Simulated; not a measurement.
# Pd2Co2O4, r2SCAN: a self-consistent calculation at fixed positions

Program: an electronic-structure code (development build), plane waves with its own PAW datasets. The cell matches entry 4515175 of the Crystallography Open Database, at 1.042 times its volume per atom.

## Input

Lengths are in Å, energies in eV and positions fractional. Keys for the starting density, mixing and convergence are left out.

```yaml
crystal:
  lattice:
    - [2.88451282, 1.66537271, 12.08555106]
    - [-1.44225641, 0.83268636, 6.04277553]
    - [0.0, -1.66537271, 6.04277553]
  atoms:
    - { symbol: Pd, position: [0.0, 0.0, 0.0] }
    - { symbol: Pd, position: [0.5, 0.0, 0.0] }
    - { symbol: Co, position: [0.25, 0.5, 0.5] }
    - { symbol: Co, position: [0.75, 0.5, 0.5] }
    - { symbol: O, position: [0.056075, 0.11215, 0.11215] }
    - { symbol: O, position: [0.556075, 0.11215, 0.11215] }
    - { symbol: O, position: [0.443925, 0.88785, 0.88785] }
    - { symbol: O, position: [0.943925, 0.88785, 0.88785] }
kpoints:
  mp_grid: { grid: [4, 7, 7], shift: [0.0, 0.0, 0.0] }
magnetization:
  spin_polarized: true
scf:
  occupations: { method: fermi_dirac }
hamiltonian:
  pseudopotentials: { kind: paw }
  xc: r2scan
basis:
  ecutwfc: 500
```

## Result

- Free energy: -26506.8826 eV per cell, -3313.3603 eV per atom (its zero depends on the PAW datasets)
- Energy extrapolated to zero smearing: -26506.8533 eV per cell
- Valence electrons: 94
- k-points at the start of the run: 60
- Spin: collinear, with every site's spin moment under 0.01 μB

Electrons near each atom are the smooth valence density's integral over a sphere (radii in Å: Pd 1.40, Co 1.39, O 0.95). The spheres may overlap, only waves up to 11 Å⁻¹ are summed, and the values aren't ionic charges.

| Atom | Electrons |
|---|---|
| Pd 1 | 17.29 |
| Pd 2 | 17.29 |
| Co 3 | 17.61 |
| Co 4 | 17.61 |
| O 5 | 5.72 |
| O 6 | 5.72 |
| O 7 | 5.72 |
| O 8 | 5.72 |

Long-wave Fourier components of the smooth valence density, as its integral over the cell times exp(-iG·r), in electrons:

| h k l | d, Å | Re | Im |
|---|---|---|---|
| 2 1 1 | 6.043 | -10.6 | 0.00 |
| 4 2 2 | 3.021 | 40.2 | 0.00 |
| 2 0 0 | 2.475 | 8.52 | 0.00 |
| 0 1 0 | 2.475 | 8.55 | 0.00 |
| 0 0 1 | 2.475 | 8.55 | 0.00 |
| 0 1 1 | 2.408 | 43.1 | 0.00 |
| 2 0 1 | 2.408 | 43.2 | 0.00 |
| 2 1 0 | 2.408 | 43.2 | 0.00 |
| 4 1 1 | 2.188 | 24.6 | 0.00 |
| 2 2 1 | 2.188 | 24.6 | 0.00 |
| 2 1 2 | 2.188 | 24.6 | 0.00 |
| 2 2 2 | 2.057 | -15.6 | 0.00 |
| 4 1 2 | 2.057 | -15.6 | 0.00 |
| 4 2 1 | 2.057 | -15.6 | 0.00 |

This state isn't known to be the ground state.
